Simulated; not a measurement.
# Fe2Nb2O8, PBE +U: a self-consistent calculation at fixed positions

Program: an electronic-structure code (development build), plane waves with its own PAW datasets. The cell matches entry 2002235 of the Crystallography Open Database, at 0.997 times its volume per atom.

## Input

Lengths are in Å, energies in eV and positions fractional. Keys for the starting density, mixing and convergence are left out.

```yaml
crystal:
  lattice:
    - [4.98682002, 0.0, 0.0]
    - [0.0, 5.60118186, 0.0]
    - [-0.00485496, 0.0, 4.63218838]
  atoms:
    - { symbol: Fe, position: [0.25, 0.6687, 0.5] }
    - { symbol: Fe, position: [0.75, 0.3313, 0.5] }
    - { symbol: Nb, position: [0.25, 0.1824, 0.0] }
    - { symbol: Nb, position: [0.75, 0.8176, 0.0] }
    - { symbol: O, position: [0.919, 0.116, 0.767] }
    - { symbol: O, position: [0.581, 0.116, 0.233] }
    - { symbol: O, position: [0.081, 0.884, 0.233] }
    - { symbol: O, position: [0.419, 0.884, 0.767] }
    - { symbol: O, position: [0.418, 0.384, 0.738] }
    - { symbol: O, position: [0.082, 0.384, 0.262] }
    - { symbol: O, position: [0.582, 0.616, 0.262] }
    - { symbol: O, position: [0.918, 0.616, 0.738] }
kpoints:
  mp_grid: { grid: [4, 3, 4], shift: [0.0, 0.0, 0.0] }
magnetization:
  spin_polarized: true
scf:
  occupations: { method: cold, width: 0.0342 }
hamiltonian:
  pseudopotentials: { kind: paw }
  xc: pbe
  hubbard:
    projectors: all-electron-ortho-atomic
    sites:
      - { species: Fe, l: d, u_eff: 4.76 }
      - { species: Nb, l: d, u_eff: 3.61 }
basis:
  ecutwfc: 420
```

## Result

- Free energy: -22598.4322 eV per cell, -1883.2027 eV per atom (its zero depends on the PAW datasets)
- Energy extrapolated to zero smearing: -22598.4322 eV per cell
- Valence electrons: 106
- k-points at the start of the run: 26 (the crystal's symmetry wasn't imposed)
- Spin: collinear
- Total spin moment of the cell: about 0.0 μB

Electrons near each atom are the smooth valence density's integral over a sphere (radii in Å: Fe 1.40, Nb 1.40, O 0.95). The spheres may overlap, only waves up to 11 Å⁻¹ are summed, and the values aren't ionic charges. The spin moments are the program's own, from other spheres that don't overlap.

| Atom | Electrons | Spin moment, μB |
|---|---|---|
| Fe 1 | 15.79 | 3.88 |
| Fe 2 | 15.79 | -3.88 |
| Nb 3 | 12.06 | -0.01 |
| Nb 4 | 12.06 | 0.01 |
| O 5 | 5.79 | -0.09 |
| O 6 | 5.79 | -0.09 |
| O 7 | 5.79 | 0.09 |
| O 8 | 5.79 | 0.09 |
| O 9 | 5.81 | -0.02 |
| O 10 | 5.81 | -0.02 |
| O 11 | 5.81 | 0.02 |
| O 12 | 5.81 | 0.02 |

Long-wave Fourier components of the smooth valence density, as its integral over the cell times exp(-iG·r), in electrons:

| h k l | d, Å | Re | Im |
|---|---|---|---|
| 0 1 0 | 5.601 | -5.22 | 0.00 |
| 0 0 1 | 4.632 | -7.36 | 0.00 |
| 1 1 0 | 3.725 | 6.80 | 0.00 |
| 1 -1 0 | 3.725 | -6.80 | 0.00 |
| 0 1 1 | 3.570 | 20.8 | 0.00 |
| 0 1 -1 | 3.570 | 20.8 | 0.00 |
| 1 1 -1 | 2.904 | -29.5 | 0.00 |
| 1 -1 -1 | 2.904 | 29.5 | 0.00 |
| 1 1 1 | 2.901 | -29.5 | 0.00 |
| 1 -1 1 | 2.901 | 29.5 | 0.00 |
| 0 2 0 | 2.801 | -15.4 | 0.00 |
| 2 0 0 | 2.493 | -14.1 | 0.00 |
| 1 2 0 | 2.442 | -9.50 | 0.00 |
| 1 -2 0 | 2.442 | 9.50 | 0.00 |

This state isn't known to be the ground state.
